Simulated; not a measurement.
# Gd2Ir3, PBE: a self-consistent calculation at fixed positions

Program: an electronic-structure code (development build), plane waves with its own PAW datasets. The cell is a crystal's, with a point defect. It was generated, and needn't be a real material.

## Input

Lengths are in Å, energies in eV and positions fractional. Keys for the starting density, mixing and convergence are left out.

```yaml
crystal:
  lattice:
    - [-0.004422, 3.884765, 3.880004]
    - [3.88181, -0.002466, 3.878048]
    - [3.886562, 3.887561, -0.007218]
  atoms:
    - { symbol: Gd, position: [0.966298, 0.004786, 0.014081], spin: 7.0 }
    - { symbol: Gd, position: [0.252694, 0.215372, 0.21122], spin: 7.0 }
    - { symbol: Ir, position: [0.660962, 0.581309, 0.631202], spin: 1.0 }
    - { symbol: Ir, position: [0.642555, 0.602943, 0.092662], spin: 1.0 }
    - { symbol: Ir, position: [0.635757, 0.106161, 0.588642], spin: 1.0 }
kpoints:
  mp_grid: { grid: [4, 4, 4], shift: [0.0, 0.0, 0.5] }
magnetization:
  spin_polarized: true
scf:
  occupations: { method: gaussian, width: 0.0114 }
hamiltonian:
  pseudopotentials: { kind: paw }
  xc: pbe
basis:
  ecutwfc: 420
```

## Result

- Free energy: -54471.7408 eV per cell, -10894.3482 eV per atom (its zero depends on the PAW datasets)
- Energy extrapolated to zero smearing: -54471.7406 eV per cell
- Valence electrons: 87
- k-points at the start of the run: 32
- Spin: collinear
- Total spin moment of the cell: about 13.5 μB

Electrons near each atom are the smooth valence density's integral over a sphere (radii in Å: Gd 1.40, Ir 1.40). The spheres may overlap, only waves up to 11 Å⁻¹ are summed, and the values aren't ionic charges. The spin moments are the program's own, from other spheres that don't overlap.

| Atom | Electrons | Spin moment, μB |
|---|---|---|
| Gd 1 | 15.77 | 6.99 |
| Gd 2 | 15.71 | 7.02 |
| Ir 3 | 15.86 | -0.29 |
| Ir 4 | 15.88 | -0.28 |
| Ir 5 | 15.85 | -0.28 |

Long-wave Fourier components of the smooth valence density, as its integral over the cell times exp(-iG·r), in electrons:

| h k l | d, Å | Re | Im |
|---|---|---|---|
| 0 0 1 | 4.492 | 7.55 | -4.90 |
| 1 0 0 | 4.488 | -11.0 | 20.9 |
| 0 1 0 | 4.485 | 4.71 | -7.39 |
| 1 1 1 | 4.481 | 3.53 | 0.06 |
| 1 0 1 | 3.887 | -2.15 | -12.9 |
| 0 1 1 | 3.886 | -4.14 | 3.97 |
| 1 1 0 | 3.883 | 0.38 | -12.3 |
| 1 0 -1 | 2.750 | 27.2 | -1.08 |
| 0 1 -1 | 2.749 | 9.81 | 4.73 |
| 1 1 2 | 2.749 | 7.61 | 7.04 |
| 1 -1 0 | 2.748 | 26.2 | -4.73 |
| 2 1 1 | 2.745 | 26.6 | 11.8 |
| 1 2 1 | 2.744 | 8.57 | 3.69 |
| 1 0 2 | 2.345 | 17.2 | 24.1 |

This state isn't known to be the ground state.
